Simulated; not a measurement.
# Si2ErPd2, PBE +U: a self-consistent calculation at fixed positions

Program: an electronic-structure code (development build), plane waves with its own PAW datasets. The cell matches entry 1541048 of the Crystallography Open Database, at 1.006 times its volume per atom.

## Input

Lengths are in Å, energies in eV and positions fractional. Keys for the starting density, mixing and convergence are left out.

```yaml
crystal:
  lattice:
    - [-2.04003047, 2.04003047, 4.93725449]
    - [2.04003047, -2.04003047, 4.93725449]
    - [2.04003047, 2.04003047, -4.93725449]
  atoms:
    - { symbol: Si, position: [0.384, 0.384, 0.0], spin: 0.0 }
    - { symbol: Si, position: [0.616, 0.616, 0.0], spin: 0.0 }
    - { symbol: Er, position: [0.0, 0.0, 0.0], spin: 3.0 }
    - { symbol: Pd, position: [0.75, 0.25, 0.5], spin: 1.0 }
    - { symbol: Pd, position: [0.25, 0.75, 0.5], spin: 1.0 }
kpoints:
  mp_grid: { grid: [5, 5, 6], shift: [0.5, 0.5, 0.5] }
magnetization:
  spin_polarized: true
scf:
  occupations: { method: fermi_dirac }
hamiltonian:
  pseudopotentials: { kind: paw }
  xc: pbe
  hubbard:
    projectors: all-electron-ortho-atomic
    sites: [{ species: Er, l: f, u_eff: 7.43 }]
basis:
  ecutwfc: 420
```

## Result

- Free energy: -27308.3104 eV per cell, -5461.6621 eV per atom (its zero depends on the PAW datasets)
- Energy extrapolated to zero smearing: -27308.2684 eV per cell
- Valence electrons: 66
- k-points at the start of the run: 45
- Spin: collinear
- Total spin moment of the cell: about 3.1 μB

Electrons near each atom are the smooth valence density's integral over a sphere (radii in Å: Si 1.40, Er 1.40, Pd 1.40). The spheres may overlap, only waves up to 11 Å⁻¹ are summed, and the values aren't ionic charges. The spin moments are the program's own, from other spheres that don't overlap.

| Atom | Electrons | Spin moment, μB |
|---|---|---|
| Si 1 | 3.83 | 0.00 |
| Si 2 | 3.83 | 0.00 |
| Er 3 | 19.79 | 3.03 |
| Pd 4 | 17.63 | 0.00 |
| Pd 5 | 17.63 | 0.00 |

Eigenvalues of the Hubbard occupation matrices (spin up; spin down):

- Er 3 4f: 1.00 1.00 1.00 1.00 1.00 1.00 1.00; 0.00 0.01 0.01 1.00 1.00 1.00 1.00

Long-wave Fourier components of the smooth valence density, as its integral over the cell times exp(-iG·r), in electrons:

| h k l | d, Å | Re | Im |
|---|---|---|---|
| 1 1 -1 | 4.937 | -11.5 | 0.00 |
| 0 1 0 | 3.771 | 13.6 | 0.00 |
| 0 1 -1 | 3.771 | 13.6 | 0.00 |
| 1 0 0 | 3.771 | 13.6 | 0.00 |
| 1 0 -1 | 3.771 | 13.6 | 0.00 |
| 0 0 1 | 2.885 | -6.73 | 0.00 |
| 1 -1 0 | 2.885 | -6.74 | 0.00 |
| 1 2 -2 | 2.562 | 13.4 | 0.00 |
| 1 2 -1 | 2.562 | 13.4 | 0.00 |
| 2 1 -2 | 2.562 | 13.4 | 0.00 |
| 2 1 -1 | 2.562 | 13.4 | 0.00 |
| 0 2 -1 | 2.491 | 32.1 | 0.00 |
| 1 1 0 | 2.491 | 32.1 | 0.00 |
| 1 1 -2 | 2.491 | 32.1 | 0.00 |

This state isn't known to be the ground state. An open f shell has many self-consistent states, and a run often ends in a higher one.
